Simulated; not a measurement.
# Cu4Rh4Mg2, r2SCAN: a self-consistent calculation at fixed positions

Program: an electronic-structure code (development build), plane waves with its own PAW datasets. The cell is a known structure type with other elements put in, at an estimated volume. It was generated, and needn't be a real material.

## Input

Lengths are in Å, energies in eV and positions fractional. Keys for the starting density, mixing and convergence are left out.

```yaml
crystal:
  lattice:
    - [6.788203, 0.0, 0.0]
    - [0.0, 6.788203, 0.0]
    - [0.0, 0.0, 3.396373]
  atoms:
    - { symbol: Cu, position: [0.3805, 0.8805, 0.0], spin: -4.0 }
    - { symbol: Cu, position: [0.1195, 0.3805, 0.0], spin: 4.0 }
    - { symbol: Cu, position: [0.6195, 0.1195, 0.0], spin: 4.0 }
    - { symbol: Cu, position: [0.8805, 0.6195, 0.0], spin: -4.0 }
    - { symbol: Rh, position: [0.17368, 0.67368, 0.5], spin: -0.16 }
    - { symbol: Rh, position: [0.32632, 0.17368, 0.5], spin: 0.16 }
    - { symbol: Rh, position: [0.82632, 0.32632, 0.5], spin: 0.16 }
    - { symbol: Rh, position: [0.67368, 0.82632, 0.5], spin: 0.16 }
    - { symbol: Mg, position: [0.0, 0.0, 0.0] }
    - { symbol: Mg, position: [0.5, 0.5, 0.0] }
kpoints:
  mp_grid: { grid: [3, 3, 5], shift: [0.0, 0.0, 0.0] }
magnetization:
  spin_polarized: true
scf:
  occupations: { method: fermi_dirac, width: 0.0209 }
  lower_state_search: "off"
hamiltonian:
  pseudopotentials: { kind: paw }
  xc: r2scan
basis:
  ecutwfc: 500
```

## Result

- Free energy: -56037.6254 eV per cell, -5603.7625 eV per atom (its zero depends on the PAW datasets)
- Valence electrons: 164
- Spin: collinear
- Total spin moment of the cell: about 0.3 μB

Electrons near each atom are the smooth valence density's integral over a sphere (radii in Å: Cu 1.40, Rh 1.40, Mg 1.40). The spheres may overlap, only waves up to 11 Å⁻¹ are summed, and the values aren't ionic charges. The spin moments are the program's own, from other spheres that don't overlap.

| Atom | Electrons | Spin moment, μB |
|---|---|---|
| Cu 1 | 18.71 | 0.01 |
| Cu 2 | 18.71 | 0.01 |
| Cu 3 | 18.71 | 0.01 |
| Cu 4 | 18.71 | 0.01 |
| Rh 5 | 16.13 | 0.06 |
| Rh 6 | 16.13 | 0.06 |
| Rh 7 | 16.13 | 0.06 |
| Rh 8 | 16.13 | 0.06 |
| Mg 9 | 8.99 | 0.00 |
| Mg 10 | 8.99 | 0.00 |

Long-wave Fourier components of the smooth valence density, as its integral over the cell times exp(-iG·r), in electrons:

| h k l | d, Å | Re | Im |
|---|---|---|---|
| 1 1 0 | 4.800 | -31.4 | 0.00 |
| 1 -1 0 | 4.800 | -31.4 | 0.00 |
| 0 0 1 | 3.396 | 29.2 | 0.00 |
| 0 2 0 | 3.394 | -7.96 | 0.00 |
| 2 0 0 | 3.394 | -7.96 | 0.00 |
| 1 2 0 | 3.036 | 8.41 | 0.00 |
| 1 -2 0 | 3.036 | -8.41 | 0.00 |
| 2 1 0 | 3.036 | -8.41 | 0.00 |
| 2 -1 0 | 3.036 | 8.41 | 0.00 |
| 1 1 1 | 2.772 | -7.86 | 0.00 |
| 1 1 -1 | 2.772 | -7.86 | 0.00 |
| 1 -1 1 | 2.772 | -7.86 | 0.00 |
| 1 -1 -1 | 2.772 | -7.86 | 0.00 |
| 0 2 1 | 2.401 | 35.9 | 0.00 |

This state isn't known to be the ground state.
